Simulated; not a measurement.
# Eu2Zn10, a composed functional: a self-consistent calculation at fixed positions

Program: an electronic-structure code (development build), plane waves with its own PAW datasets. The cell is strained, with displaced atoms. It was generated, and needn't be a real material.

## Input

Lengths are in Å, energies in eV and positions fractional. Keys for the starting density, mixing and convergence are left out.

```yaml
crystal:
  lattice:
    - [2.69967, 4.763677, -0.055474]
    - [-2.871336, 4.862788, -0.008572]
    - [-0.073699, -0.058103, 8.984901]
  atoms:
    - { symbol: Eu, position: [0.883402, 0.068449, 0.011918] }
    - { symbol: Eu, position: [0.004867, 0.023667, 0.502569] }
    - { symbol: Zn, position: [0.501446, 0.432489, 0.2798] }
    - { symbol: Zn, position: [0.53028, 0.475536, 0.752258] }
    - { symbol: Zn, position: [0.443629, 0.961827, 0.245577] }
    - { symbol: Zn, position: [0.540138, 0.9415, 0.762278] }
    - { symbol: Zn, position: [0.990119, 0.521298, 0.239342] }
    - { symbol: Zn, position: [0.971557, 0.505828, 0.765548] }
    - { symbol: Zn, position: [0.275909, 0.382523, 0.975092] }
    - { symbol: Zn, position: [0.305804, 0.319045, 0.492472] }
    - { symbol: Zn, position: [0.675409, 0.664783, 0.994656] }
    - { symbol: Zn, position: [0.625706, 0.716162, 0.478088] }
kpoints:
  mp_grid: { grid: [4, 4, 2], shift: [0.0, 0.0, 0.5] }
magnetization:
  spin_polarized: false
scf:
  occupations: { method: fermi_dirac }
  lower_state_search: "off"
hamiltonian:
  pseudopotentials: { kind: paw }
  xc:
    exchange: { pbe: { weight: 1.0, kappa: 0.81, mu: 0.1809 } }
    correlation: pbesol
basis:
  ecutwfc: 420
```

## Result

- Free energy: -50530.6927 eV per cell, -4210.8911 eV per atom (its zero depends on the PAW datasets)
- Energy extrapolated to zero smearing: -50529.7843 eV per cell
- Valence electrons: 154
- k-points at the start of the run: 16
- Spin: not polarised

Electrons near each atom are the smooth valence density's integral over a sphere (radii in Å: Eu 1.40, Zn 1.40). The spheres may overlap, only waves up to 11 Å⁻¹ are summed, and the values aren't ionic charges.

| Atom | Electrons |
|---|---|
| Eu 1 | 14.71 |
| Eu 2 | 14.71 |
| Zn 3 | 11.22 |
| Zn 4 | 11.22 |
| Zn 5 | 11.18 |
| Zn 6 | 11.26 |
| Zn 7 | 11.20 |
| Zn 8 | 11.39 |
| Zn 9 | 11.27 |
| Zn 10 | 11.22 |
| Zn 11 | 11.35 |
| Zn 12 | 11.23 |

Long-wave Fourier components of the smooth valence density, as its integral over the cell times exp(-iG·r), in electrons:

| h k l | d, Å | Re | Im |
|---|---|---|---|
| 0 0 1 | 8.983 | 1.05 | -0.73 |
| 0 1 0 | 4.896 | -14.8 | -2.81 |
| 1 1 0 | 4.811 | -18.0 | -3.72 |
| 1 0 0 | 4.746 | -13.8 | 8.54 |
| 0 0 2 | 4.492 | 5.28 | 10.7 |
| 0 1 1 | 4.313 | -7.63 | -3.69 |
| 0 1 -1 | 4.284 | -4.77 | 2.05 |
| 1 1 -1 | 4.265 | -3.28 | 7.12 |
| 1 0 -1 | 4.234 | 9.76 | 10.7 |
| 1 1 1 | 4.217 | -2.35 | 4.76 |
| 1 0 1 | 4.160 | -3.08 | 10.2 |
| 0 1 2 | 3.323 | 20.5 | -13.5 |
| 1 1 -2 | 3.305 | 17.8 | 7.22 |
| 1 0 -2 | 3.297 | 18.5 | 8.94 |

This state isn't known to be the ground state.
